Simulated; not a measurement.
# Cu2Sc2O4, r2SCAN +U: a self-consistent calculation at fixed positions

Program: an electronic-structure code (development build), plane waves with its own PAW datasets. The cell matches entry 4000157 of the Crystallography Open Database, at 0.986 times its volume per atom.

## Input

Lengths are in Å, energies in eV and positions fractional. Keys for the starting density, mixing and convergence are left out.

```yaml
crystal:
  lattice:
    - [3.20081368, 0.0, 0.0]
    - [-1.60040684, 2.77198844, 0.0]
    - [0.0, 0.0, 11.35406624]
  atoms:
    - { symbol: Cu, position: [0.3333, 0.6667, 0.25] }
    - { symbol: Cu, position: [0.6666, 0.3333, 0.75] }
    - { symbol: Sc, position: [0.0, 0.0, 0.0] }
    - { symbol: Sc, position: [0.0, 0.0, 0.5] }
    - { symbol: O, position: [0.3333, 0.6667, 0.08941] }
    - { symbol: O, position: [0.6666, 0.3333, 0.58941] }
    - { symbol: O, position: [0.3333, 0.6667, 0.41059] }
    - { symbol: O, position: [0.6667, 0.3334, 0.91059] }
kpoints:
  mp_grid: { grid: [6, 6, 2], shift: [0.0, 0.0, 0.5] }
magnetization:
  spin_polarized: false
scf:
  occupations: { method: fermi_dirac }
hamiltonian:
  pseudopotentials: { kind: paw }
  xc: r2scan
  hubbard:
    projectors: all-electron-ortho-atomic
    sites: [{ species: Cu, l: d, u: 6.33, j: 0.53 }]
basis:
  ecutwfc: 500
```

## Result

- Free energy: -19826.8411 eV per cell, -2478.3551 eV per atom (its zero depends on the PAW datasets)
- Energy extrapolated to zero smearing: -19826.8411 eV per cell
- Valence electrons: 84
- k-points at the start of the run: 36
- Spin: not polarised

Electrons near each atom are the smooth valence density's integral over a sphere (radii in Å: Cu 1.40, Sc 1.40, O 0.95). The spheres may overlap, only waves up to 11 Å⁻¹ are summed, and the values aren't ionic charges.

| Atom | Electrons |
|---|---|
| Cu 1 | 19.09 |
| Cu 2 | 19.09 |
| Sc 3 | 9.99 |
| Sc 4 | 9.99 |
| O 5 | 5.82 |
| O 6 | 5.82 |
| O 7 | 5.82 |
| O 8 | 5.82 |

Eigenvalues of the Hubbard occupation matrices (for one spin):

- Cu 1 3d: 0.89 1.00 1.00 1.00 1.00
- Cu 2 3d: 0.89 1.00 1.00 1.00 1.00

Long-wave Fourier components of the smooth valence density, as its integral over the cell times exp(-iG·r), in electrons:

| h k l | d, Å | Re | Im |
|---|---|---|---|
| 0 0 2 | 5.677 | -7.15 | 0.00 |
| 0 0 4 | 2.838 | 29.7 | 0.00 |
| 0 1 0 | 2.772 | -11.0 | 0.00 |
| 1 0 0 | 2.772 | -11.0 | -0.01 |
| 1 -1 0 | 2.772 | -11.0 | -0.01 |
| 0 1 1 | 2.693 | 31.7 | 0.00 |
| 0 1 -1 | 2.693 | -31.7 | 0.00 |
| 1 0 1 | 2.693 | -31.7 | -0.01 |
| 1 0 -1 | 2.693 | 31.7 | 0.01 |
| 1 -1 1 | 2.693 | 31.7 | 0.01 |
| 1 -1 -1 | 2.693 | -31.7 | -0.01 |
| 0 1 2 | 2.491 | 20.4 | 0.00 |
| 0 1 -2 | 2.491 | 20.4 | 0.00 |
| 1 0 2 | 2.491 | 20.4 | 0.01 |

This state isn't known to be the ground state.
